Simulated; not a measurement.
# Zn4Tl2, a composed functional: a self-consistent calculation at fixed positions

Program: an electronic-structure code (development build), plane waves with its own PAW datasets. The cell is a known structure type with other elements put in, at an estimated volume. It was generated, and needn't be a real material.

## Input

Lengths are in Å, energies in eV and positions fractional. Keys for the starting density, mixing and convergence are left out.

```yaml
crystal:
  lattice:
    - [-2.339918, 3.809808, 3.876849]
    - [4.679836, 0.0, 0.0]
    - [2.339918, 3.809808, -3.876849]
  atoms:
    - { symbol: Zn, position: [0.221, 0.164, 0.893] }
    - { symbol: Zn, position: [0.607, 0.164, 0.279] }
    - { symbol: Zn, position: [0.779, 0.836, 0.107] }
    - { symbol: Zn, position: [0.393, 0.836, 0.721] }
    - { symbol: Tl, position: [0.794, 0.544, 0.706] }
    - { symbol: Tl, position: [0.206, 0.456, 0.294] }
kpoints:
  mp_grid: { grid: [4, 5, 4], shift: [0.0, 0.0, 0.0] }
magnetization:
  spin_polarized: false
scf:
  occupations: { method: gaussian, width: 0.0617 }
  lower_state_search: "off"
hamiltonian:
  pseudopotentials: { kind: paw }
  xc: { exchange: r2scan, correlation: pbesol }
basis:
  ecutwfc: 500
```

## Result

- Free energy: -36266.8508 eV per cell, -6044.4751 eV per atom (its zero depends on the PAW datasets)
- Energy extrapolated to zero smearing: -36266.8486 eV per cell
- Valence electrons: 74
- k-points at the start of the run: 27
- Spin: not polarised

Electrons near each atom are the smooth valence density's integral over a sphere (radii in Å: Zn 1.40, Tl 1.40). The spheres may overlap, only waves up to 11 Å⁻¹ are summed, and the values aren't ionic charges.

| Atom | Electrons |
|---|---|
| Zn 1 | 11.08 |
| Zn 2 | 11.08 |
| Zn 3 | 11.08 |
| Zn 4 | 11.08 |
| Tl 5 | 11.21 |
| Tl 6 | 11.21 |

Long-wave Fourier components of the smooth valence density, as its integral over the cell times exp(-iG·r), in electrons:

| h k l | d, Å | Re | Im |
|---|---|---|---|
| 0 0 1 | 5.435 | 6.99 | 0.00 |
| 1 0 0 | 5.435 | -6.99 | 0.00 |
| 0 1 0 | 4.007 | 2.73 | 0.00 |
| 1 -1 -1 | 4.007 | 2.74 | 0.00 |
| 1 0 -1 | 3.877 | -3.13 | 0.00 |
| 1 0 1 | 3.810 | 11.4 | 0.00 |
| 0 1 -1 | 2.780 | 16.6 | 0.00 |
| 1 1 0 | 2.780 | -16.6 | 0.00 |
| 1 -1 -2 | 2.780 | 16.6 | 0.00 |
| 2 -1 -1 | 2.780 | -16.6 | 0.00 |
| 0 1 2 | 2.761 | 24.6 | 0.00 |
| 1 1 1 | 2.761 | 24.6 | 0.00 |
| 1 -1 1 | 2.761 | 24.6 | 0.00 |
| 2 -1 0 | 2.761 | 24.6 | 0.00 |

This state isn't known to be the ground state.
